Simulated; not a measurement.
# F6HgSn, a composed functional: a self-consistent calculation at fixed positions

Program: an electronic-structure code (development build), plane waves with its own PAW datasets. The cell is a known structure type with other elements put in, at an estimated volume. It was generated, and needn't be a real material.

## Input

Lengths are in Å, energies in eV and positions fractional. Keys for the starting density, mixing and convergence are left out.

```yaml
crystal:
  lattice:
    - [5.450592, 0.0, 0.0]
    - [-2.725296, 4.720354, 0.0]
    - [0.0, -3.1469, 4.895717]
  atoms:
    - { symbol: F, position: [0.421, 0.23, 0.249] }
    - { symbol: F, position: [0.019, 0.44, 0.249] }
    - { symbol: F, position: [0.809, 0.828, 0.249] }
    - { symbol: F, position: [0.579, 0.77, 0.751] }
    - { symbol: F, position: [0.981, 0.56, 0.751] }
    - { symbol: F, position: [0.191, 0.172, 0.751] }
    - { symbol: Hg, position: [0.5, 0.0, 0.5] }
    - { symbol: Sn, position: [0.0, 0.0, 0.0] }
kpoints:
  mp_grid: { grid: [4, 5, 4], shift: [0.0, 0.5, 0.0] }
magnetization:
  spin_polarized: false
scf:
  occupations: { method: fermi_dirac }
  lower_state_search: "off"
hamiltonian:
  pseudopotentials: { kind: paw }
  xc: { exchange: { slater: 0.38, pbe: 0.62 }, correlation: pbesol }
basis:
  ecutwfc: 420
```

## Result

- Free energy: -24443.2536 eV per cell, -3055.4067 eV per atom (its zero depends on the PAW datasets)
- Energy extrapolated to zero smearing: -24443.2536 eV per cell
- Valence electrons: 76
- k-points at the start of the run: 42
- Spin: not polarised

Electrons near each atom are the smooth valence density's integral over a sphere (radii in Å: F 0.96, Hg 1.40, Sn 1.40). The spheres may overlap, only waves up to 11 Å⁻¹ are summed, and the values aren't ionic charges.

| Atom | Electrons |
|---|---|
| F 1 | 6.61 |
| F 2 | 6.61 |
| F 3 | 6.61 |
| F 4 | 6.61 |
| F 5 | 6.61 |
| F 6 | 6.61 |
| Hg 7 | 18.12 |
| Sn 8 | 12.29 |

Long-wave Fourier components of the smooth valence density, as its integral over the cell times exp(-iG·r), in electrons:

| h k l | d, Å | Re | Im |
|---|---|---|---|
| 0 0 1 | 4.896 | -5.32 | 0.00 |
| 0 1 -1 | 4.494 | 0.58 | 0.00 |
| 1 0 0 | 4.494 | 0.58 | 0.00 |
| 1 -1 0 | 4.494 | 0.58 | 0.00 |
| 0 1 0 | 3.971 | 20.3 | 0.00 |
| 1 0 -1 | 3.971 | 20.3 | 0.00 |
| 1 -1 1 | 3.971 | 20.3 | 0.00 |
| 0 1 -2 | 2.898 | 23.5 | 0.00 |
| 1 0 1 | 2.898 | 23.5 | 0.00 |
| 1 -1 -1 | 2.898 | 23.5 | 0.00 |
| 1 1 -1 | 2.725 | 5.21 | 0.00 |
| 1 -2 1 | 2.725 | 5.21 | 0.00 |
| 2 -1 0 | 2.725 | 5.21 | 0.00 |
| 0 1 1 | 2.494 | -8.40 | 0.00 |

This state isn't known to be the ground state.
